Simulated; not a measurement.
# Mg2Ni4Ge2S8, PBE: a self-consistent calculation at fixed positions

Program: an electronic-structure code (development build), plane waves with its own PAW datasets. The cell is a known structure type with other elements put in, at an estimated volume. It was generated, and needn't be a real material.

## Input

Lengths are in Å, energies in eV and positions fractional. Keys for the starting density, mixing and convergence are left out.

```yaml
crystal:
  lattice:
    - [7.675803, 0.0, 0.0]
    - [0.0, 6.547245, 0.0]
    - [0.0, 0.0, 6.255809]
  atoms:
    - { symbol: Mg, position: [0.0, 0.6609, 0.4996] }
    - { symbol: Mg, position: [0.5, 0.3391, 0.9996] }
    - { symbol: Ni, position: [0.25186, 0.17587, 0.49469] }
    - { symbol: Ni, position: [0.24814, 0.82413, 0.99469] }
    - { symbol: Ni, position: [0.74814, 0.17587, 0.49469] }
    - { symbol: Ni, position: [0.75186, 0.82413, 0.99469] }
    - { symbol: Ge, position: [0.0, 0.32461, 0.0008] }
    - { symbol: Ge, position: [0.5, 0.67539, 0.5008] }
    - { symbol: S, position: [0.2345, 0.1606, 0.1266] }
    - { symbol: S, position: [0.2655, 0.8394, 0.6266] }
    - { symbol: S, position: [0.7655, 0.1606, 0.1266] }
    - { symbol: S, position: [0.7345, 0.8394, 0.6266] }
    - { symbol: S, position: [0.0, 0.3117, 0.6455] }
    - { symbol: S, position: [0.5, 0.6883, 0.1455] }
    - { symbol: S, position: [0.0, 0.6487, 0.1116] }
    - { symbol: S, position: [0.5, 0.3513, 0.6116] }
kpoints:
  mp_grid: { grid: [3, 3, 3], shift: [0.5, 0.0, 0.0] }
magnetization:
  spin_polarized: false
scf:
  occupations: { method: fermi_dirac }
  lower_state_search: "off"
hamiltonian:
  pseudopotentials: { kind: paw }
  xc: pbe
basis:
  ecutwfc: 420
```

## Result

- Free energy: -43020.4639 eV per cell, -2688.7790 eV per atom (its zero depends on the PAW datasets)
- Energy extrapolated to zero smearing: -43020.1846 eV per cell
- Valence electrons: 168
- k-points at the start of the run: 8
- Spin: not polarised

Electrons near each atom are the smooth valence density's integral over a sphere (radii in Å: Mg 1.40, Ni 1.38, Ge 1.40, S 1.32). The spheres may overlap, only waves up to 11 Å⁻¹ are summed, and the values aren't ionic charges.

| Atom | Electrons |
|---|---|
| Mg 1 | 9.08 |
| Mg 2 | 9.08 |
| Ni 3 | 17.60 |
| Ni 4 | 17.60 |
| Ni 5 | 17.60 |
| Ni 6 | 17.60 |
| Ge 7 | 13.38 |
| Ge 8 | 13.38 |
| S 9 | 5.46 |
| S 10 | 5.46 |
| S 11 | 5.46 |
| S 12 | 5.46 |
| S 13 | 5.47 |
| S 14 | 5.47 |
| S 15 | 5.47 |
| S 16 | 5.47 |

Long-wave Fourier components of the smooth valence density, as its integral over the cell times exp(-iG·r), in electrons:

| h k l | d, Å | Re | Im |
|---|---|---|---|
| 0 1 0 | 6.547 | 10.2 | 0.00 |
| 1 1 0 | 4.981 | 0.00 | -8.69 |
| 1 -1 0 | 4.981 | 0.00 | 8.69 |
| 1 0 1 | 4.849 | 9.98 | -0.07 |
| 1 0 -1 | 4.849 | 9.98 | 0.07 |
| 0 1 1 | 4.523 | -1.56 | 21.8 |
| 0 1 -1 | 4.523 | 1.56 | 21.8 |
| 1 1 1 | 3.897 | -2.26 | 0.12 |
| 1 1 -1 | 3.897 | -2.26 | -0.12 |
| 1 -1 1 | 3.897 | -2.26 | 0.12 |
| 1 -1 -1 | 3.897 | -2.26 | -0.12 |
| 2 0 0 | 3.838 | -22.8 | 0.00 |
| 2 1 0 | 3.311 | -54.8 | 0.00 |
| 2 -1 0 | 3.311 | -54.8 | 0.00 |

This state isn't known to be the ground state.
